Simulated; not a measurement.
# Pt6Yb2, a composed functional +U: a self-consistent calculation at fixed positions

Program: an electronic-structure code (development build), plane waves with its own PAW datasets. The cell is a known structure type with other elements put in, at an estimated volume. It was generated, and needn't be a real material.

## Input

Lengths are in Å, energies in eV and positions fractional. Keys for the starting density, mixing and convergence are left out.

```yaml
crystal:
  lattice:
    - [4.113166, 0.0, 0.0]
    - [0.0, 8.226332, 0.0]
    - [0.0, 0.0, 4.113166]
  atoms:
    - { symbol: Pt, position: [0.0, 0.25, 0.5] }
    - { symbol: Pt, position: [0.0, 0.75, 0.5] }
    - { symbol: Pt, position: [0.5, 0.0, 0.5] }
    - { symbol: Pt, position: [0.5, 0.5, 0.5] }
    - { symbol: Pt, position: [0.5, 0.25, 0.0] }
    - { symbol: Pt, position: [0.5, 0.75, 0.0] }
    - { symbol: Yb, position: [0.0, 0.0, 0.0], spin: 1.0 }
    - { symbol: Yb, position: [0.0, 0.5, 0.0], spin: -1.0 }
kpoints:
  mp_grid: { grid: [5, 3, 5], shift: [0.0, 0.0, 0.0] }
magnetization:
  spin_polarized: true
scf:
  occupations: { method: fermi_dirac }
hamiltonian:
  pseudopotentials: { kind: paw }
  xc: { exchange: { rpbe: 0.23, slater: 0.77 }, correlation: lda }
  hubbard:
    sites: [{ species: Yb, l: f, u: 6.1, j: 0.53 }]
    projectors: all-electron-ortho-atomic
basis:
  ecutwfc: 420
```

## Result

- Free energy: -101275.1334 eV per cell, -12659.3917 eV per atom (its zero depends on the PAW datasets)
- Energy extrapolated to zero smearing: -101274.9502 eV per cell
- Valence electrons: 156
- k-points at the start of the run: 38 (the crystal's symmetry wasn't imposed)
- Spin: collinear
- Total spin moment of the cell: about 0.7 μB

Electrons near each atom are the smooth valence density's integral over a sphere (radii in Å: Pt 1.40, Yb 1.40). The spheres may overlap, only waves up to 11 Å⁻¹ are summed, and the values aren't ionic charges. The spin moments are the program's own, from other spheres that don't overlap.

| Atom | Electrons | Spin moment, μB |
|---|---|---|
| Pt 1 | 16.96 | 0.01 |
| Pt 2 | 16.96 | 0.01 |
| Pt 3 | 16.96 | 0.02 |
| Pt 4 | 16.95 | 0.01 |
| Pt 5 | 16.96 | 0.02 |
| Pt 6 | 16.96 | 0.02 |
| Yb 7 | 22.26 | 0.60 |
| Yb 8 | 22.42 | 0.08 |

Long-wave Fourier components of the smooth valence density, as its integral over the cell times exp(-iG·r), in electrons:

| h k l | d, Å | Re | Im |
|---|---|---|---|
| 0 1 0 | 8.226 | -0.05 | 0.00 |
| 0 0 1 | 4.113 | 11.2 | 0.00 |
| 0 2 0 | 4.113 | 11.2 | 0.00 |
| 1 0 0 | 4.113 | 11.2 | 0.00 |
| 0 1 1 | 3.679 | -0.13 | 0.00 |
| 0 1 -1 | 3.679 | -0.13 | 0.00 |
| 1 1 0 | 3.679 | -0.13 | 0.00 |
| 1 -1 0 | 3.679 | -0.13 | 0.00 |
| 0 2 1 | 2.908 | 11.2 | 0.00 |
| 0 2 -1 | 2.908 | 11.2 | 0.00 |
| 1 0 1 | 2.908 | 11.2 | 0.00 |
| 1 0 -1 | 2.908 | 11.2 | 0.00 |
| 1 2 0 | 2.908 | 11.2 | 0.00 |
| 1 -2 0 | 2.908 | 11.2 | 0.00 |

A later search on this cell and these settings reached a state 16 meV per atom lower, so the state above isn't the ground state.
